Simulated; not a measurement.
# CsIn2Fe2, r2SCAN: a self-consistent calculation at fixed positions

Program: an electronic-structure code (development build), plane waves with its own PAW datasets. The cell is a crystal's, with a point defect. It was generated, and needn't be a real material.

## Input

Lengths are in Å, energies in eV and positions fractional. Keys for the starting density, mixing and convergence are left out.

```yaml
crystal:
  lattice:
    - [0.009942, 3.960436, -0.005822]
    - [3.974749, 0.009942, 0.002997]
    - [1.986888, 1.995793, -7.300357]
  atoms:
    - { symbol: Cs, position: [0.024198, 0.979362, 0.995273] }
    - { symbol: In, position: [0.744083, 0.197342, 0.53667] }
    - { symbol: Fe, position: [0.229693, 0.77414, 0.482004] }
    - { symbol: In, position: [0.379856, 0.39503, 0.259946] }
    - { symbol: Fe, position: [0.577736, 0.616445, 0.719654] }
kpoints:
  mp_grid: { grid: [5, 5, 3], shift: [0.0, 0.0, 0.0] }
magnetization:
  spin_polarized: false
scf:
  occupations: { method: tetrahedron }
  lower_state_search: "off"
hamiltonian:
  pseudopotentials: { kind: paw }
  xc: r2scan
basis:
  ecutwfc: 500
```

## Result

- Free energy: -25874.7883 eV per cell, -5174.9577 eV per atom (its zero depends on the PAW datasets)
- Valence electrons: 67
- k-points at the start of the run: 38
- Spin: not polarised

Electrons near each atom are the smooth valence density's integral over a sphere (radii in Å: Cs 1.40, In 1.40, Fe 1.40). The spheres may overlap, only waves up to 11 Å⁻¹ are summed, and the values aren't ionic charges.

| Atom | Electrons |
|---|---|
| Cs 1 | 6.75 |
| In 2 | 11.80 |
| Fe 3 | 15.61 |
| In 4 | 11.68 |
| Fe 5 | 15.58 |

Long-wave Fourier components of the smooth valence density, as its integral over the cell times exp(-iG·r), in electrons:

| h k l | d, Å | Re | Im |
|---|---|---|---|
| 0 0 1 | 7.299 | -22.7 | 4.29 |
| 0 1 0 | 3.837 | -7.41 | 7.82 |
| 0 1 1 | 3.834 | -8.76 | -6.71 |
| 1 0 1 | 3.825 | -10.1 | -2.21 |
| 1 0 0 | 3.819 | -12.4 | -4.56 |
| 0 0 2 | 3.650 | 3.83 | -4.65 |
| 0 1 -1 | 3.081 | 10.3 | -3.23 |
| 1 0 2 | 3.076 | 28.1 | -0.70 |
| 0 1 2 | 3.076 | 18.7 | 4.55 |
| 1 0 -1 | 3.067 | 17.9 | 7.28 |
| 1 1 1 | 2.812 | 0.98 | 2.21 |
| 1 -1 0 | 2.799 | 2.89 | 1.63 |
| 1 1 2 | 2.625 | 10.2 | 2.98 |
| 1 1 0 | 2.623 | 23.5 | -1.26 |

This state isn't known to be the ground state.
